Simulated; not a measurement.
# NiLa2Pb8, r2SCAN: a self-consistent calculation at fixed positions

Program: an electronic-structure code (development build), plane waves with its own PAW datasets. The cell is a slab in vacuum. It was generated, and needn't be a real material.

## Input

Lengths are in Å, energies in eV and positions fractional. Keys for the starting density, mixing and convergence are left out.

```yaml
crystal:
  lattice:
    - [4.979104, 0.0, 0.0]
    - [0.432088, 12.902634, 0.0]
    - [0.0, 0.0, 19.5339795]
  atoms:
    - { symbol: Ni, position: [0.019219, 0.496107, 0.43768479] }
    - { symbol: La, position: [0.023357, 0.803504, 0.43889854] }
    - { symbol: La, position: [0.006394, 0.192746, 0.43513919] }
    - { symbol: Pb, position: [0.013233, 0.991246, 0.56486081] }
    - { symbol: Pb, position: [0.512747, 0.992316, 0.43700634] }
    - { symbol: Pb, position: [0.512086, 0.618991, 0.43779643] }
    - { symbol: Pb, position: [0.008918, 0.619066, 0.55895091] }
    - { symbol: Pb, position: [0.492066, 0.382552, 0.4379596] }
    - { symbol: Pb, position: [0.012772, 0.383721, 0.56038723] }
    - { symbol: Pb, position: [0.524609, 0.808793, 0.56305091] }
    - { symbol: Pb, position: [0.526208, 0.192568, 0.56328207] }
kpoints:
  mp_grid: { grid: [4, 2, 1], shift: [0.5, 0.5, 0.0] }
magnetization:
  spin_polarized: false
scf:
  occupations: { method: fermi_dirac, width: 0.0721 }
  lower_state_search: "off"
hamiltonian:
  pseudopotentials: { kind: paw }
  xc: r2scan
efield:
  axis: 3
  dipole_correction: true
basis:
  ecutwfc: 500
```

## Result

- Free energy: -113740.0804 eV per cell, -10340.0073 eV per atom (its zero depends on the PAW datasets)
- Energy extrapolated to zero smearing: -113740.0016 eV per cell
- Valence electrons: 152
- k-points at the start of the run: 4
- Spin: not polarised

Electrons near each atom are the smooth valence density's integral over a sphere (radii in Å: Ni 1.38, La 1.40, Pb 1.40). The spheres may overlap, only waves up to 11 Å⁻¹ are summed, and the values aren't ionic charges.

| Atom | Electrons |
|---|---|
| Ni 1 | 17.29 |
| La 2 | 8.15 |
| La 3 | 8.12 |
| Pb 4 | 11.94 |
| Pb 5 | 12.04 |
| Pb 6 | 12.03 |
| Pb 7 | 12.00 |
| Pb 8 | 12.05 |
| Pb 9 | 11.99 |
| Pb 10 | 11.99 |
| Pb 11 | 11.95 |

Long-wave Fourier components of the smooth valence density, as its integral over the cell times exp(-iG·r), in electrons:

| h k l | d, Å | Re | Im |
|---|---|---|---|
| 0 0 1 | 19.534 | -138 | -4.58 |
| 0 1 0 | 12.903 | -14.0 | 1.27 |
| 0 1 1 | 10.766 | 12.9 | 6.97 |
| 0 1 -1 | 10.766 | 13.4 | -9.49 |
| 0 0 2 | 9.767 | 100 | 7.98 |
| 0 1 2 | 7.787 | -10.3 | -13.5 |
| 0 1 -2 | 7.787 | -11.2 | 15.9 |
| 0 0 3 | 6.511 | -50.4 | -9.56 |
| 0 2 0 | 6.451 | 14.3 | 3.12 |
| 0 2 1 | 6.126 | -13.2 | -11.2 |
| 0 2 -1 | 6.126 | -13.0 | 5.55 |
| 0 1 3 | 5.813 | 6.38 | 17.2 |
| 0 1 -3 | 5.813 | 7.38 | -19.4 |
| 0 2 2 | 5.383 | 9.96 | 17.3 |

This state isn't known to be the ground state.
